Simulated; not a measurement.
# LaNi9Mg2, r2SCAN +U: a self-consistent calculation at fixed positions

Program: an electronic-structure code (development build), plane waves with its own PAW datasets. The cell is strained, with displaced atoms. It was generated, and needn't be a real material.

## Input

Lengths are in Å, energies in eV and positions fractional. Keys for the starting density, mixing and convergence are left out.

```yaml
crystal:
  lattice:
    - [5.003831, -0.034206, -0.079012]
    - [-2.531539, 4.353282, 0.069658]
    - [-0.10795, -2.834513, 8.065654]
  atoms:
    - { symbol: La, position: [0.962377, 0.954657, 0.956493] }
    - { symbol: Ni, position: [0.470471, 0.939241, 0.470487] }
    - { symbol: Ni, position: [0.657206, 0.359926, 0.012192] }
    - { symbol: Ni, position: [0.377523, 0.710858, 0.007789] }
    - { symbol: Ni, position: [0.576757, 0.65861, 0.286033] }
    - { symbol: Ni, position: [0.613455, 0.20566, 0.248798] }
    - { symbol: Ni, position: [0.112696, 0.678403, 0.242041] }
    - { symbol: Ni, position: [0.415861, 0.284042, 0.705722] }
    - { symbol: Ni, position: [0.870931, 0.212727, 0.727327] }
    - { symbol: Ni, position: [0.412085, 0.832238, 0.7696] }
    - { symbol: Mg, position: [0.160633, 0.283567, 0.426] }
    - { symbol: Mg, position: [0.762617, 0.653967, 0.575401] }
kpoints:
  mp_grid: { grid: [4, 5, 3], shift: [0.5, 0.0, 0.5] }
magnetization:
  spin_polarized: false
scf:
  occupations: { method: methfessel_paxton, width: 0.0972 }
  lower_state_search: "off"
hamiltonian:
  pseudopotentials: { kind: paw }
  xc: r2scan
  hubbard:
    projectors: all-electron-ortho-atomic
    sites: [{ species: Ni, l: d, u_eff: 4.08 }]
basis:
  ecutwfc: 500
```

## Result

- Free energy: -62707.6088 eV per cell, -5225.6341 eV per atom (its zero depends on the PAW datasets)
- Energy extrapolated to zero smearing: -62707.6079 eV per cell
- Valence electrons: 193
- k-points at the start of the run: 30
- Spin: not polarised

Electrons near each atom are the smooth valence density's integral over a sphere (radii in Å: La 1.40, Ni 1.38, Mg 1.40). The spheres may overlap, only waves up to 11 Å⁻¹ are summed, and the values aren't ionic charges.

| Atom | Electrons |
|---|---|
| La 1 | 8.29 |
| Ni 2 | 18.03 |
| Ni 3 | 17.75 |
| Ni 4 | 17.79 |
| Ni 5 | 17.97 |
| Ni 6 | 17.77 |
| Ni 7 | 17.84 |
| Ni 8 | 17.76 |
| Ni 9 | 17.78 |
| Ni 10 | 17.88 |
| Mg 11 | 8.92 |
| Mg 12 | 9.17 |

Eigenvalues of the Hubbard occupation matrices (for one spin):

- Ni 2 3d: 0.78 0.90 0.94 0.95 0.95
- Ni 3 3d: 0.87 0.89 0.92 0.92 0.93
- Ni 4 3d: 0.84 0.91 0.91 0.92 0.94
- Ni 5 3d: 0.79 0.92 0.93 0.94 0.95
- Ni 6 3d: 0.80 0.92 0.93 0.94 0.94
- Ni 7 3d: 0.79 0.91 0.93 0.94 0.95
- Ni 8 3d: 0.87 0.91 0.91 0.93 0.95
- Ni 9 3d: 0.87 0.90 0.91 0.92 0.95
- Ni 10 3d: 0.86 0.89 0.91 0.93 0.94

Long-wave Fourier components of the smooth valence density, as its integral over the cell times exp(-iG·r), in electrons:

| h k l | d, Å | Re | Im |
|---|---|---|---|
| 0 0 1 | 8.082 | 1.85 | -3.24 |
| 1 -1 0 | 4.315 | -34.6 | 3.89 |
| 0 1 -1 | 4.258 | -35.3 | -11.4 |
| 1 0 0 | 4.227 | -53.8 | 4.57 |
| 0 1 0 | 4.100 | -2.60 | 4.63 |
| 1 0 -1 | 4.085 | -3.54 | 0.88 |
| 1 -1 1 | 4.057 | -20.9 | 2.67 |
| 0 0 2 | 4.041 | -27.8 | 1.05 |
| 1 -1 -1 | 3.597 | 1.59 | -11.9 |
| 0 1 -2 | 3.504 | 13.4 | 0.93 |
| 1 0 1 | 3.478 | 4.25 | 4.07 |
| 0 1 1 | 3.254 | 6.57 | 20.7 |
| 1 0 -2 | 3.253 | -9.83 | 1.88 |
| 1 -1 2 | 3.188 | -6.01 | -1.37 |

This state isn't known to be the ground state.
